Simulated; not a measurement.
# Ta4C2, r2SCAN: a self-consistent calculation at fixed positions

Program: an electronic-structure code (development build), plane waves with its own PAW datasets. The cell is strained, with displaced atoms. It was generated, and needn't be a real material.

## Input

Lengths are in Å, energies in eV and positions fractional. Keys for the starting density, mixing and convergence are left out.

```yaml
crystal:
  lattice:
    - [4.640156, 2.603854, -0.03376]
    - [-1.591828, 2.681985, -0.066209]
    - [3.141831, -0.145904, 4.827592]
  atoms:
    - { symbol: Ta, position: [0.051243, 0.614534, 0.253735] }
    - { symbol: Ta, position: [0.558258, 0.111997, 0.250049] }
    - { symbol: Ta, position: [0.471724, 0.872048, 0.751486] }
    - { symbol: Ta, position: [0.945177, 0.398025, 0.76615] }
    - { symbol: C, position: [0.990822, 0.020596, 0.002682] }
    - { symbol: C, position: [0.491129, 0.491265, 0.000586] }
kpoints:
  mp_grid: { grid: [4, 6, 4], shift: [0.5, 0.5, 0.5] }
magnetization:
  spin_polarized: false
scf:
  occupations: { method: methfessel_paxton, width: 0.042 }
  lower_state_search: "off"
hamiltonian:
  pseudopotentials: { kind: paw }
  xc: r2scan
basis:
  ecutwfc: 500
```

## Result

- Free energy: -40283.9171 eV per cell, -6713.9862 eV per atom (its zero depends on the PAW datasets)
- Energy extrapolated to zero smearing: -40283.9170 eV per cell
- Valence electrons: 60
- k-points at the start of the run: 48
- Spin: not polarised

Electrons near each atom are the smooth valence density's integral over a sphere (radii in Å: Ta 1.40, C 1.06). The spheres may overlap, only waves up to 11 Å⁻¹ are summed, and the values aren't ionic charges.

| Atom | Electrons |
|---|---|
| Ta 1 | 11.56 |
| Ta 2 | 11.59 |
| Ta 3 | 11.57 |
| Ta 4 | 11.64 |
| C 5 | 4.32 |
| C 6 | 4.34 |

Long-wave Fourier components of the smooth valence density, as its integral over the cell times exp(-iG·r), in electrons:

| h k l | d, Å | Re | Im |
|---|---|---|---|
| 0 0 1 | 4.808 | 7.25 | -0.11 |
| 1 0 0 | 4.681 | -0.27 | 1.97 |
| 1 0 1 | 4.628 | -0.51 | -0.24 |
| 0 1 -1 | 3.002 | 0.37 | -0.12 |
| 0 1 0 | 2.927 | -0.65 | 0.42 |
| 1 0 -1 | 2.762 | 1.09 | 0.66 |
| 1 0 2 | 2.729 | -0.02 | 0.05 |
| 1 -1 1 | 2.718 | -5.40 | 1.23 |
| 1 1 0 | 2.660 | -7.64 | 0.51 |
| 2 0 1 | 2.659 | -8.11 | 1.84 |
| 0 0 2 | 2.404 | -15.4 | 1.21 |
| 1 -1 2 | 2.398 | 20.8 | -1.66 |
| 1 1 -1 | 2.372 | -12.7 | 0.16 |
| 2 0 0 | 2.341 | 18.3 | -0.87 |

This state isn't known to be the ground state.
